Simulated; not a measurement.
# La2S4KRb, RPBE: a self-consistent calculation at fixed positions

Program: an electronic-structure code (development build), plane waves with its own PAW datasets. The cell is a crystal's, with a point defect. It was generated, and needn't be a real material.

## Input

Lengths are in Å, energies in eV and positions fractional. Keys for the starting density, mixing and convergence are left out.

```yaml
crystal:
  lattice:
    - [6.347681, 3.600521, -0.015153]
    - [-2.119962, 3.607568, 0.003813]
    - [-2.1348, 1.20179, 7.484923]
  atoms:
    - { symbol: La, position: [0.252914, 0.246388, 0.499583] }
    - { symbol: La, position: [0.753011, 0.746072, 0.507143] }
    - { symbol: S, position: [0.114458, 0.65776, 0.694485] }
    - { symbol: S, position: [0.624067, 0.140013, 0.710696] }
    - { symbol: S, position: [0.383848, 0.854099, 0.300185] }
    - { symbol: S, position: [0.876485, 0.356709, 0.295896] }
    - { symbol: K, position: [0.99671, 0.997664, 0.99163] }
    - { symbol: Rb, position: [0.499939, 0.500318, 0.004044] }
kpoints:
  mp_grid: { grid: [3, 5, 3], shift: [0.0, 0.0, 0.5] }
magnetization:
  spin_polarized: false
scf:
  occupations: { method: fermi_dirac }
  lower_state_search: "off"
hamiltonian:
  pseudopotentials: { kind: paw }
  xc: rpbe
total_charge: 2
basis:
  ecutwfc: 420
```

## Result

- Free energy: -20983.8006 eV per cell, -2622.9751 eV per atom (its zero depends on the PAW datasets)
- Energy extrapolated to zero smearing: -20983.6146 eV per cell
- Valence electrons: 62
- k-points at the start of the run: 23
- Spin: not polarised

Electrons near each atom are the smooth valence density's integral over a sphere (radii in Å: La 1.40, S 1.32, K 1.40, Rb 1.40). The spheres may overlap, only waves up to 11 Å⁻¹ are summed, and the values aren't ionic charges.

| Atom | Electrons |
|---|---|
| La 1 | 8.12 |
| La 2 | 8.14 |
| S 3 | 5.25 |
| S 4 | 5.23 |
| S 5 | 5.23 |
| S 6 | 5.19 |
| K 7 | 7.80 |
| Rb 8 | 7.45 |

Long-wave Fourier components of the smooth valence density, as its integral over the cell times exp(-iG·r), in electrons:

| h k l | d, Å | Re | Im |
|---|---|---|---|
| 0 0 1 | 7.480 | -8.69 | 0.60 |
| 1 0 0 | 7.197 | 0.30 | 0.58 |
| 1 0 -1 | 5.674 | 0.59 | -0.33 |
| 1 0 1 | 4.807 | -0.25 | 1.14 |
| 0 1 1 | 4.031 | 0.27 | 0.56 |
| 0 1 0 | 4.027 | 0.92 | 0.42 |
| 0 0 2 | 3.740 | 10.4 | -0.05 |
| 1 -1 -1 | 3.608 | 2.44 | 0.15 |
| 2 0 0 | 3.599 | 1.60 | 0.63 |
| 1 0 -2 | 3.568 | 0.67 | -0.64 |
| 1 1 0 | 3.560 | 2.12 | 0.15 |
| 2 0 -1 | 3.474 | 7.75 | -0.17 |
| 1 -1 0 | 3.470 | 7.61 | -0.58 |
| 1 1 1 | 3.432 | 7.58 | 0.39 |

This state isn't known to be the ground state.
